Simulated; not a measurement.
# Ta2Sm2, PBE +U: a self-consistent calculation at fixed positions

Program: an electronic-structure code (development build), plane waves with its own PAW datasets. The cell is a known structure type with other elements put in, at an estimated volume. It was generated, and needn't be a real material.

## Input

Lengths are in Å, energies in eV and positions fractional. Keys for the starting density, mixing and convergence are left out.

```yaml
crystal:
  lattice:
    - [3.51219849, 0.0, 0.0]
    - [0.0, 3.51219849, 0.0]
    - [0.0, 0.0, 7.02439698]
  atoms:
    - { symbol: Ta, position: [0.0, 0.0, 0.0] }
    - { symbol: Ta, position: [0.0, 0.0, 0.5] }
    - { symbol: Sm, position: [0.5, 0.5, 0.25], spin: 5.0 }
    - { symbol: Sm, position: [0.5, 0.5, 0.75], spin: 5.0 }
kpoints:
  mp_grid: { grid: [5, 5, 3], shift: [0.0, 0.0, 0.0] }
magnetization:
  spin_polarized: true
scf:
  occupations: { method: tetrahedron }
hamiltonian:
  pseudopotentials: { kind: paw }
  xc: pbe
  hubbard:
    projectors: all-electron-ortho-atomic
    sites: [{ species: Sm, l: f, u_eff: 4.93 }]
basis:
  ecutwfc: 420
```

## Result

- Free energy: -36347.4713 eV per cell, -9086.8678 eV per atom (its zero depends on the PAW datasets)
- Valence electrons: 58
- k-points at the start of the run: 12
- Spin: collinear
- Total spin moment of the cell: about 12.3 μB

Electrons near each atom are the smooth valence density's integral over a sphere (radii in Å: Ta 1.40, Sm 1.40). The spheres may overlap, only waves up to 11 Å⁻¹ are summed, and the values aren't ionic charges. The spin moments are the program's own, from other spheres that don't overlap.

| Atom | Electrons | Spin moment, μB |
|---|---|---|
| Ta 1 | 11.17 | 0.43 |
| Ta 2 | 11.17 | 0.43 |
| Sm 3 | 14.03 | 5.30 |
| Sm 4 | 14.03 | 5.30 |

Long-wave Fourier components of the smooth valence density, as its integral over the cell times exp(-iG·r), in electrons:

| h k l | d, Å | Re | Im |
|---|---|---|---|
| 0 0 2 | 3.512 | -4.47 | 0.00 |
| 0 1 0 | 3.512 | -4.44 | 0.00 |
| 1 0 0 | 3.512 | -4.44 | 0.00 |
| 0 1 2 | 2.483 | 23.9 | 0.00 |
| 0 1 -2 | 2.483 | 23.9 | 0.00 |
| 1 0 2 | 2.483 | 23.9 | 0.00 |
| 1 0 -2 | 2.483 | 23.9 | 0.00 |
| 1 1 0 | 2.483 | 23.9 | 0.00 |
| 1 -1 0 | 2.483 | 23.9 | 0.00 |
| 1 1 2 | 2.028 | -3.25 | 0.00 |
| 1 1 -2 | 2.028 | -3.25 | 0.00 |
| 1 -1 2 | 2.028 | -3.25 | 0.00 |
| 1 -1 -2 | 2.028 | -3.25 | 0.00 |
| 0 0 4 | 1.756 | 12.9 | 0.00 |

A later search on this cell and these settings reached a lower state, so the state above isn't the ground state. An open f shell has many self-consistent states, and a run often ends in a higher one.
